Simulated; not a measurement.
# Ni2Cl4, PBE +U: a self-consistent calculation at fixed positions

Program: an electronic-structure code (development build), plane waves with its own PAW datasets. The cell is a known structure type with other elements put in, at an estimated volume. It was generated, and needn't be a real material.

## Input

Lengths are in Å, energies in eV and positions fractional. Keys for the starting density, mixing and convergence are left out.

```yaml
crystal:
  lattice:
    - [5.54907928, 0.0, 0.0]
    - [0.0, 5.54907928, 0.0]
    - [0.0, 0.0, 3.64769657]
  atoms:
    - { symbol: Ni, position: [0.0, 0.0, 0.0], spin: 2.0 }
    - { symbol: Ni, position: [0.5, 0.5, 0.5], spin: 2.0 }
    - { symbol: Cl, position: [0.304, 0.304, 0.0] }
    - { symbol: Cl, position: [0.696, 0.696, 0.0] }
    - { symbol: Cl, position: [0.804, 0.196, 0.5] }
    - { symbol: Cl, position: [0.196, 0.804, 0.5] }
kpoints:
  mp_grid: { grid: [3, 3, 5], shift: [0.5, 0.5, 0.0] }
magnetization:
  spin_polarized: true
scf:
  occupations: { method: fermi_dirac, width: 0.0804 }
hamiltonian:
  pseudopotentials: { kind: paw }
  xc: pbe
  hubbard:
    projectors: all-electron-ortho-atomic
    sites: [{ species: Ni, l: d, u_eff: 2.14 }]
basis:
  ecutwfc: 420
```

## Result

- Free energy: -15999.7494 eV per cell, -2666.6249 eV per atom (its zero depends on the PAW datasets)
- Energy extrapolated to zero smearing: -15999.7494 eV per cell
- Valence electrons: 64
- k-points at the start of the run: 23 (the crystal's symmetry wasn't imposed)
- Spin: collinear
- Total spin moment of the cell: about 0.0 μB

Electrons near each atom are the smooth valence density's integral over a sphere (radii in Å: Ni 1.38, Cl 1.28). The spheres may overlap, only waves up to 11 Å⁻¹ are summed, and the values aren't ionic charges. The spin moments are the program's own, from other spheres that don't overlap.

| Atom | Electrons | Spin moment, μB |
|---|---|---|
| Ni 1 | 17.37 | -1.49 |
| Ni 2 | 17.37 | 1.49 |
| Cl 3 | 6.27 | 0.05 |
| Cl 4 | 6.27 | 0.05 |
| Cl 5 | 6.27 | -0.05 |
| Cl 6 | 6.27 | -0.05 |

Long-wave Fourier components of the smooth valence density, as its integral over the cell times exp(-iG·r), in electrons:

| h k l | d, Å | Re | Im |
|---|---|---|---|
| 1 1 0 | 3.924 | 31.7 | 0.00 |
| 1 -1 0 | 3.924 | 31.7 | 0.00 |
| 0 1 1 | 3.048 | 22.3 | 0.00 |
| 0 1 -1 | 3.048 | 22.3 | 0.00 |
| 1 0 1 | 3.048 | 22.3 | 0.00 |
| 1 0 -1 | 3.048 | 22.3 | 0.00 |
| 0 2 0 | 2.775 | 16.4 | 0.00 |
| 2 0 0 | 2.775 | 16.4 | 0.00 |
| 1 1 1 | 2.672 | -10.3 | 0.00 |
| 1 1 -1 | 2.672 | -10.3 | 0.00 |
| 1 -1 1 | 2.672 | 10.3 | 0.00 |
| 1 -1 -1 | 2.672 | 10.3 | 0.00 |
| 1 2 0 | 2.482 | 6.01 | 0.00 |
| 1 -2 0 | 2.482 | -6.01 | 0.00 |

This state isn't known to be the ground state.
